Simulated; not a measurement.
# F6MoNa, revPBE: a self-consistent calculation at fixed positions

Program: an electronic-structure code (development build), plane waves with its own PAW datasets. The cell is a slab in vacuum. It was generated, and needn't be a real material.

## Input

Lengths are in Å, energies in eV and positions fractional. Keys for the starting density, mixing and convergence are left out.

```yaml
crystal:
  lattice:
    - [8.400012, 0.0, 0.0]
    - [0.108356, -5.650681, 0.0]
    - [0.0, 0.0, 14.745948]
  atoms:
    - { symbol: F, position: [0.406759, 0.598485, 0.072813] }
    - { symbol: F, position: [0.601537, 0.388876, 0.151975] }
    - { symbol: F, position: [0.886588, 0.668007, 0.03945] }
    - { symbol: F, position: [0.194603, 0.409656, 0.158548] }
    - { symbol: F, position: [0.900584, 0.101505, 0.034367] }
    - { symbol: F, position: [0.396497, 0.173725, 0.081292] }
    - { symbol: Mo, position: [0.403547, 0.379659, 0.15973] }
    - { symbol: Na, position: [0.90391, 0.404328, 0.152214] }
kpoints:
  mp_grid: { grid: [2, 3, 1], shift: [0.5, 0.0, 0.0] }
magnetization:
  spin_polarized: false
scf:
  occupations: { method: methfessel_paxton, width: 0.0345 }
  lower_state_search: "off"
hamiltonian:
  pseudopotentials: { kind: paw }
  xc: revpbe
basis:
  ecutwfc: 420
```

## Result

- Free energy: -11302.3270 eV per cell, -1412.7909 eV per atom (its zero depends on the PAW datasets)
- Energy extrapolated to zero smearing: -11302.3259 eV per cell
- Valence electrons: 65
- k-points at the start of the run: 3
- Spin: not polarised

Electrons near each atom are the smooth valence density's integral over a sphere (radii in Å: F 0.96, Mo 1.40, Na 1.40). The spheres may overlap, only waves up to 11 Å⁻¹ are summed, and the values aren't ionic charges.

| Atom | Electrons |
|---|---|
| F 1 | 6.75 |
| F 2 | 6.88 |
| F 3 | 6.51 |
| F 4 | 6.80 |
| F 5 | 6.49 |
| F 6 | 6.90 |
| Mo 7 | 15.24 |
| Na 8 | 8.21 |

Long-wave Fourier components of the smooth valence density, as the integral over the cell of the density times exp(-iG·r), in electrons:

| h k l | d, Å | Re | Im |
|---|---|---|---|
| 0 0 1 | 14.746 | 46.3 | -39.2 |
| 1 0 0 | 8.399 | -6.52 | -3.89 |
| 0 0 2 | 7.373 | 7.55 | -48.4 |
| 1 0 1 | 7.298 | -8.08 | 7.33 |
| 1 0 -1 | 7.298 | 3.41 | -8.56 |
| 0 1 0 | 5.651 | -25.4 | -19.9 |
| 1 0 2 | 5.541 | -0.01 | 14.7 |
| 1 0 -2 | 5.541 | 11.9 | -3.44 |
| 0 1 1 | 5.277 | -30.6 | 10.5 |
| 0 1 -1 | 5.277 | 2.92 | -31.8 |
| 0 0 3 | 4.915 | -18.6 | -27.4 |
| 1 1 0 | 4.731 | 1.77 | 12.0 |
| 1 -1 0 | 4.647 | 12.2 | -1.96 |
| 1 1 1 | 4.504 | 9.62 | 7.26 |

This state isn't known to be the ground state.
